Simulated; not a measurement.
# PBO4, PBE: a self-consistent calculation at fixed positions

Program: an electronic-structure code (development build), plane waves with its own PAW datasets. The cell is a slab in vacuum. It was generated, and needn't be a real material.

## Input

Lengths are in Å, energies in eV and positions fractional. Keys for the starting density, mixing and convergence are left out.

```yaml
crystal:
  lattice:
    - [4.456504, 0.0, 0.0]
    - [-2.033302, 3.844303, 0.0]
    - [0.0, 0.0, 20.14583672]
  atoms:
    - { symbol: P, position: [0.756705, 0.15556, 0.51093503] }
    - { symbol: B, position: [0.39749, 0.470971, 0.55723714] }
    - { symbol: O, position: [0.636107, 0.349183, 0.55965678] }
    - { symbol: O, position: [0.085667, 0.190042, 0.53386365] }
    - { symbol: O, position: [0.492259, 0.759919, 0.5098414] }
    - { symbol: O, position: [0.798968, 0.317172, 0.44034323] }
kpoints:
  mp_grid: { grid: [5, 5, 1], shift: [0.0, 0.0, 0.0] }
magnetization:
  spin_polarized: false
scf:
  occupations: { method: fermi_dirac }
hamiltonian:
  pseudopotentials: { kind: paw }
  xc: pbe
basis:
  ecutwfc: 420
efield:
  axis: 3
  dipole_correction: true
```

## Result

- Free energy: -3181.3108 eV per cell, -530.2185 eV per atom (its zero depends on the PAW datasets)
- Energy extrapolated to zero smearing: -3181.3093 eV per cell
- Valence electrons: 32
- k-points at the start of the run: 13
- Spin: not polarised

Electrons near each atom are the smooth valence density's integral over a sphere (radii in Å: P 1.39, B 1.15, O 0.95). The spheres may overlap, only waves up to 11 Å⁻¹ are summed, and the values aren't ionic charges.

| Atom | Electrons |
|---|---|
| P 1 | 9.78 |
| B 2 | 4.55 |
| O 3 | 6.07 |
| O 4 | 6.09 |
| O 5 | 5.94 |
| O 6 | 5.70 |

Long-wave Fourier components of the smooth valence density, as its integral over the cell times exp(-iG·r), in electrons:

| h k l | d, Å | Re | Im |
|---|---|---|---|
| 0 0 1 | 20.146 | -30.4 | 2.84 |
| 0 0 2 | 10.073 | 26.1 | -5.31 |
| 0 0 3 | 6.715 | -19.9 | 7.12 |
| 0 0 4 | 5.037 | 12.8 | -8.16 |
| 0 0 5 | 4.029 | -6.17 | 8.46 |
| 1 0 0 | 3.939 | -3.61 | 7.34 |
| 1 0 1 | 3.866 | 4.54 | -8.35 |
| 1 0 -1 | 3.866 | 2.38 | -5.18 |
| 0 1 0 | 3.844 | -3.10 | -10.6 |
| 0 1 1 | 3.776 | 3.42 | 9.47 |
| 0 1 -1 | 3.776 | 1.97 | 10.1 |
| 1 -1 0 | 3.770 | -3.27 | 4.44 |
| 1 -1 1 | 3.706 | 3.32 | -2.12 |
| 1 -1 -1 | 3.706 | 2.61 | -7.18 |

This state isn't known to be the ground state.
